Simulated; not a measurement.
# Ni2, PBE: a self-consistent calculation at fixed positions

Program: an electronic-structure code (development build), plane waves with its own PAW datasets. The system is an isolated atom, molecule or cluster in a periodic box.

## Input

Lengths are in Å, energies in eV and positions fractional. Keys for the starting density, mixing and convergence are left out.

```yaml
crystal:
  lattice:
    - [9.215957, 0.0, 0.0]
    - [0.0, 6.397287, 0.0]
    - [0.0, 0.0, 10.853973]
  atoms:
    - { symbol: Ni, position: [0.849019, 0.185408, 0.039744] }
    - { symbol: Ni, position: [0.620541, 0.087944, 0.266706] }
kpoints:
  mp_grid: { grid: [1, 1, 1], shift: [0.0, 0.0, 0.0] }
magnetization:
  spin_polarized: false
scf:
  occupations: { method: fermi_dirac }
  lower_state_search: "off"
hamiltonian:
  pseudopotentials: { kind: paw }
  xc: pbe
basis:
  ecutwfc: 420
```

## Result

- Free energy: -11670.7251 eV per cell, -5835.3625 eV per atom (its zero depends on the PAW datasets)
- Energy extrapolated to zero smearing: -11670.4083 eV per cell
- Valence electrons: 36
- k-points at the start of the run: 1
- Spin: not polarised

Electrons near each atom are the smooth valence density's integral over a sphere (radii in Å: Ni 1.38). The spheres may overlap, only waves up to 11 Å⁻¹ are summed, and the values aren't ionic charges.

| Atom | Electrons |
|---|---|
| Ni 1 | 16.80 |
| Ni 2 | 16.80 |

Long-wave Fourier components of the smooth valence density, as its integral over the cell times exp(-iG·r), in electrons:

| h k l | d, Å | Re | Im |
|---|---|---|---|
| 0 0 1 | 10.854 | 15.2 | -21.8 |
| 1 0 0 | 9.216 | -2.50 | 26.1 |
| 1 0 1 | 7.025 | 25.7 | 21.9 |
| 1 0 -1 | 7.025 | -4.35 | 2.45 |
| 0 1 0 | 6.397 | 20.8 | -24.1 |
| 0 1 1 | 5.511 | -7.42 | -29.0 |
| 0 1 -1 | 5.511 | 17.1 | 1.79 |
| 0 0 2 | 5.427 | -1.71 | -4.61 |
| 1 1 0 | 5.255 | 11.7 | 12.2 |
| 1 -1 0 | 5.255 | -24.1 | 17.1 |
| 1 1 1 | 4.730 | 29.7 | -4.64 |
| 1 1 -1 | 4.730 | 0.99 | -4.91 |
| 1 -1 1 | 4.730 | 0.25 | 30.1 |
| 1 -1 -1 | 4.730 | -12.9 | -4.67 |

This state isn't known to be the ground state.
